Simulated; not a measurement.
# Pt4Sb8, r2SCAN: a self-consistent calculation at fixed positions

Program: an electronic-structure code (development build), plane waves with its own PAW datasets. The cell matches entry 9015533 of the Crystallography Open Database, at 1.032 times its volume per atom.

## Input

Lengths are in Å, energies in eV and positions fractional. Keys for the starting density, mixing and convergence are left out.

```yaml
crystal:
  lattice:
    - [6.50875353, 0.0, 0.0]
    - [0.0, 6.50875353, 0.0]
    - [0.0, 0.0, 6.50875353]
  atoms:
    - { symbol: Pt, position: [0.0, 0.0, 0.0] }
    - { symbol: Pt, position: [0.5, 0.0, 0.5] }
    - { symbol: Pt, position: [0.5, 0.5, 0.0] }
    - { symbol: Pt, position: [0.0, 0.5, 0.5] }
    - { symbol: Sb, position: [0.375, 0.375, 0.375] }
    - { symbol: Sb, position: [0.125, 0.625, 0.875] }
    - { symbol: Sb, position: [0.875, 0.125, 0.625] }
    - { symbol: Sb, position: [0.625, 0.875, 0.125] }
    - { symbol: Sb, position: [0.625, 0.625, 0.625] }
    - { symbol: Sb, position: [0.875, 0.375, 0.125] }
    - { symbol: Sb, position: [0.125, 0.875, 0.375] }
    - { symbol: Sb, position: [0.375, 0.125, 0.875] }
kpoints:
  mp_grid: { grid: [3, 3, 3], shift: [0.0, 0.0, 0.0] }
magnetization:
  spin_polarized: false
scf:
  occupations: { method: fermi_dirac }
  lower_state_search: "off"
hamiltonian:
  pseudopotentials: { kind: paw }
  xc: r2scan
basis:
  ecutwfc: 500
```

## Result

- Free energy: -102146.3682 eV per cell, -8512.1973 eV per atom (its zero depends on the PAW datasets)
- Energy extrapolated to zero smearing: -102146.3289 eV per cell
- Valence electrons: 192
- k-points at the start of the run: 4
- Spin: not polarised

Electrons near each atom are the smooth valence density's integral over a sphere (radii in Å: Pt 1.40, Sb 1.40). The spheres may overlap, only waves up to 11 Å⁻¹ are summed, and the values aren't ionic charges.

| Atom | Electrons |
|---|---|
| Pt 1 | 17.15 |
| Pt 2 | 17.15 |
| Pt 3 | 17.15 |
| Pt 4 | 17.15 |
| Sb 5 | 13.16 |
| Sb 6 | 13.16 |
| Sb 7 | 13.16 |
| Sb 8 | 13.16 |
| Sb 9 | 13.16 |
| Sb 10 | 13.16 |
| Sb 11 | 13.16 |
| Sb 12 | 13.16 |

Long-wave Fourier components of the smooth valence density, as its integral over the cell times exp(-iG·r), in electrons:

| h k l | d, Å | Re | Im |
|---|---|---|---|
| 1 1 1 | 3.758 | 22.3 | 0.00 |
| 1 1 -1 | 3.758 | 22.3 | 0.00 |
| 1 -1 1 | 3.758 | 22.3 | 0.00 |
| 1 -1 -1 | 3.758 | 22.3 | 0.00 |
| 0 0 2 | 3.254 | 46.9 | 0.00 |
| 0 2 0 | 3.254 | 46.9 | 0.00 |
| 2 0 0 | 3.254 | 46.9 | 0.00 |
| 0 2 1 | 2.911 | 48.8 | 0.00 |
| 0 2 -1 | 2.911 | -48.8 | 0.00 |
| 1 0 2 | 2.911 | 48.8 | 0.00 |
| 1 0 -2 | 2.911 | -48.8 | 0.00 |
| 2 1 0 | 2.911 | 48.8 | 0.00 |
| 2 -1 0 | 2.911 | -48.8 | 0.00 |
| 1 1 2 | 2.657 | -31.8 | 0.00 |

This state isn't known to be the ground state.
